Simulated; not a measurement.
# Sm2Ta2O8, r2SCAN: a self-consistent calculation at fixed positions

Program: an electronic-structure code (development build), plane waves with its own PAW datasets. The cell is a known structure type with other elements put in, at an estimated volume. It was generated, and needn't be a real material.

## Input

Lengths are in Å, energies in eV and positions fractional. Keys for the starting density, mixing and convergence are left out.

```yaml
crystal:
  lattice:
    - [-0.5082662, 0.0, 5.08309851]
    - [5.50852873, 0.0, 0.0]
    - [2.50013177, 5.61297244, 2.54154925]
  atoms:
    - { symbol: Sm, position: [0.8822, 0.1322, 0.2356] }
    - { symbol: Sm, position: [0.1178, 0.8678, 0.7644] }
    - { symbol: Ta, position: [0.3485, 0.5985, 0.303] }
    - { symbol: Ta, position: [0.6515, 0.4015, 0.697] }
    - { symbol: O, position: [0.4977, 0.2964, 0.4376] }
    - { symbol: O, position: [0.0647, 0.766, 0.4376] }
    - { symbol: O, position: [0.5023, 0.7036, 0.5624] }
    - { symbol: O, position: [0.9353, 0.234, 0.5624] }
    - { symbol: O, position: [0.7833, 0.4451, 0.9126] }
    - { symbol: O, position: [0.3041, 0.1423, 0.9126] }
    - { symbol: O, position: [0.2167, 0.5549, 0.0874] }
    - { symbol: O, position: [0.6959, 0.8577, 0.0874] }
kpoints:
  mp_grid: { grid: [4, 4, 3], shift: [0.5, 0.5, 0.5] }
magnetization:
  spin_polarized: false
scf:
  occupations: { method: fermi_dirac }
  lower_state_search: standard
hamiltonian:
  pseudopotentials: { kind: paw }
  xc: r2scan
basis:
  ecutwfc: 500
```

## Result

- Free energy: -40963.5662 eV per cell, -3413.6305 eV per atom (its zero depends on the PAW datasets)
- Energy extrapolated to zero smearing: -40963.3068 eV per cell
- Valence electrons: 106
- k-points at the start of the run: 24
- Spin: not polarised

Electrons near each atom are the smooth valence density's integral over a sphere (radii in Å: Sm 1.40, Ta 1.40, O 0.95). The spheres may overlap, only waves up to 11 Å⁻¹ are summed, and the values aren't ionic charges.

| Atom | Electrons |
|---|---|
| Sm 1 | 13.57 |
| Sm 2 | 13.57 |
| Ta 3 | 12.04 |
| Ta 4 | 12.04 |
| O 5 | 5.80 |
| O 6 | 5.80 |
| O 7 | 5.80 |
| O 8 | 5.80 |
| O 9 | 5.80 |
| O 10 | 5.80 |
| O 11 | 5.80 |
| O 12 | 5.80 |

Long-wave Fourier components of the smooth valence density, as the integral over the cell of the density times exp(-iG·r), in electrons:

| h k l | d, Å | Re | Im |
|---|---|---|---|
| 0 0 1 | 5.613 | -5.84 | 0.00 |
| 0 1 0 | 4.925 | -4.70 | 0.00 |
| 0 1 1 | 4.925 | 4.70 | 0.00 |
| 1 0 0 | 4.630 | 4.46 | 0.00 |
| 1 0 1 | 4.630 | 4.46 | 0.00 |
| 1 -1 1 | 3.218 | 32.9 | 0.00 |
| 1 -1 -1 | 3.218 | -32.9 | 0.00 |
| 0 1 2 | 3.091 | -3.84 | 0.00 |
| 0 1 -1 | 3.091 | 3.84 | 0.00 |
| 1 0 2 | 3.014 | 3.11 | 0.00 |
| 1 0 -1 | 3.014 | 3.11 | 0.00 |
| 1 1 2 | 3.003 | -28.9 | 0.00 |
| 1 1 0 | 3.003 | 28.9 | 0.00 |
| 0 0 2 | 2.807 | -5.02 | 0.00 |

This state isn't known to be the ground state. Spin polarisation was switched off, and a magnetic state may lie much lower.
